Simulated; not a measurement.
# SiGa2Cs3Mn3, r2SCAN: a self-consistent calculation at fixed positions

Program: an electronic-structure code (development build), plane waves with its own PAW datasets. The cell is a known structure type with other elements put in, then strained and with its atoms displaced. It was generated, and needn't be a real material.

## Input

Lengths are in Å, energies in eV and positions fractional. Keys for the starting density, mixing and convergence are left out.

```yaml
crystal:
  lattice:
    - [4.002405, 6.846572, -0.147562]
    - [-3.991469, 6.840258, -0.005368]
    - [-0.086702, -0.053837, 4.757351]
  atoms:
    - { symbol: Si, position: [0.997628, 0.006851, 0.506367] }
    - { symbol: Ga, position: [0.342104, 0.323307, 0.006417] }
    - { symbol: Ga, position: [0.665709, 0.664996, 0.00201] }
    - { symbol: Cs, position: [0.568524, 0.434998, 0.503698] }
    - { symbol: Cs, position: [0.430516, 0.000919, 0.519753] }
    - { symbol: Cs, position: [0.99556, 0.564349, 0.509121] }
    - { symbol: Mn, position: [0.255498, 0.740765, 0.992726] }
    - { symbol: Mn, position: [0.740696, 0.000775, 0.986305] }
    - { symbol: Mn, position: [0.988979, 0.260343, 0.997788] }
kpoints:
  mp_grid: { grid: [3, 3, 4], shift: [0.0, 0.0, 0.5] }
magnetization:
  spin_polarized: false
scf:
  occupations: { method: fermi_dirac }
  lower_state_search: "off"
hamiltonian:
  pseudopotentials: { kind: paw }
  xc: r2scan
basis:
  ecutwfc: 500
```

## Result

- Free energy: -36972.9235 eV per cell, -4108.1026 eV per atom (its zero depends on the PAW datasets)
- Energy extrapolated to zero smearing: -36972.6578 eV per cell
- Valence electrons: 102
- k-points at the start of the run: 18
- Spin: not polarised

Electrons near each atom are the smooth valence density's integral over a sphere (radii in Å: Si 1.40, Ga 1.40, Cs 1.40, Mn 1.40). The spheres may overlap, only waves up to 11 Å⁻¹ are summed, and the values aren't ionic charges.

| Atom | Electrons |
|---|---|
| Si 1 | 2.80 |
| Ga 2 | 11.81 |
| Ga 3 | 11.83 |
| Cs 4 | 6.72 |
| Cs 5 | 6.72 |
| Cs 6 | 6.72 |
| Mn 7 | 13.86 |
| Mn 8 | 13.86 |
| Mn 9 | 13.87 |

Long-wave Fourier components of the smooth valence density, as its integral over the cell times exp(-iG·r), in electrons:

| h k l | d, Å | Re | Im |
|---|---|---|---|
| 1 0 0 | 6.903 | -2.60 | 1.47 |
| 0 1 0 | 6.897 | -1.94 | -0.70 |
| 1 1 0 | 6.842 | -1.40 | -0.44 |
| 0 0 1 | 4.754 | 41.4 | 2.51 |
| 1 0 -1 | 3.995 | 2.10 | 0.80 |
| 1 -1 0 | 3.995 | 2.89 | 16.4 |
| 2 1 0 | 3.963 | 5.88 | -18.4 |
| 1 2 0 | 3.960 | 3.81 | 18.6 |
| 0 1 1 | 3.951 | 1.65 | 1.24 |
| 1 1 -1 | 3.946 | 3.27 | 0.22 |
| 0 1 -1 | 3.879 | 3.01 | -1.83 |
| 1 1 1 | 3.864 | 2.27 | 0.67 |
| 1 0 1 | 3.840 | 0.96 | 1.06 |
| 2 0 0 | 3.451 | -9.70 | 1.72 |

This state isn't known to be the ground state.
